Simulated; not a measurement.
# B4Fe4, r2SCANh: a self-consistent calculation at fixed positions

Program: an electronic-structure code (development build), plane waves with its own PAW datasets. The cell is a known structure type with other elements put in, then strained and with its atoms displaced. It was generated, and needn't be a real material.

## Input

Lengths are in Å, energies in eV and positions fractional. Keys for the starting density, mixing and convergence are left out.

```yaml
crystal:
  lattice:
    - [5.396135, -0.029798, -0.000714]
    - [-0.015955, 2.890875, 0.019435]
    - [-0.000532, 0.02706, 3.967246]
  atoms:
    - { symbol: B, position: [0.035146, 0.238697, 0.597448] }
    - { symbol: B, position: [0.45768, 0.757576, 0.118217] }
    - { symbol: B, position: [0.532511, 0.22577, 0.890786] }
    - { symbol: B, position: [0.971043, 0.757462, 0.375324] }
    - { symbol: Fe, position: [0.177213, 0.223697, 0.135752] }
    - { symbol: Fe, position: [0.326413, 0.771608, 0.610103] }
    - { symbol: Fe, position: [0.678107, 0.243732, 0.397489] }
    - { symbol: Fe, position: [0.820328, 0.736732, 0.890898] }
kpoints:
  mp_grid: { grid: [2, 5, 3], shift: [0, 0, 0] }
magnetization:
  spin_polarized: false
scf:
  occupations: { method: gaussian, width: 0.0712 }
hamiltonian:
  pseudopotentials: { kind: paw }
  xc: r2scanh
basis:
  ecutwfc: 500
```

## Result

The hybrid ran on the mesh above. Its free energy and density were then corrected to a 4×6×5 mesh, by adding the change that an r2SCAN run showed between the two meshes.

- Free energy: -18563.3182 eV per cell, -2320.4148 eV per atom (its zero depends on the PAW datasets)
- Valence electrons: 76
- k-points at the start of the run: 16
- Spin: not polarised

Electrons near each atom are the smooth valence density's integral over a sphere (radii in Å: B 1.15, Fe 1.40). The spheres may overlap, only waves up to 11 Å⁻¹ are summed, and the values aren't ionic charges.

| Atom | Electrons |
|---|---|
| B 1 | 3.58 |
| B 2 | 3.56 |
| B 3 | 3.54 |
| B 4 | 3.62 |
| Fe 5 | 16.89 |
| Fe 6 | 16.77 |
| Fe 7 | 16.71 |
| Fe 8 | 16.64 |

Long-wave Fourier components of the smooth valence density, as the integral over the cell of the density times exp(-iG·r), in electrons:

| h k l | d, Å | Re | Im |
|---|---|---|---|
| 1 0 0 | 5.396 | -0.38 | 0.05 |
| 0 0 1 | 3.967 | -1.86 | -1.44 |
| 1 0 -1 | 3.196 | 13.1 | 2.21 |
| 1 0 1 | 3.196 | 9.49 | -0.40 |
| 0 1 0 | 2.890 | 3.41 | 0.04 |
| 2 0 0 | 2.698 | -22.0 | 0.20 |
| 1 -1 0 | 2.560 | -0.53 | -2.89 |
| 1 1 0 | 2.536 | -0.56 | -3.49 |
| 0 1 1 | 2.351 | -23.9 | 0.58 |
| 0 1 -1 | 2.321 | 22.0 | 2.66 |
| 2 0 -1 | 2.231 | 18.9 | 0.34 |
| 2 0 1 | 2.231 | -18.1 | 1.30 |
| 1 -1 -1 | 2.163 | 23.5 | 0.71 |
| 1 1 1 | 2.148 | -23.1 | -0.24 |

This state isn't known to be the ground state. Spin polarisation was switched off, and a magnetic state may lie much lower.
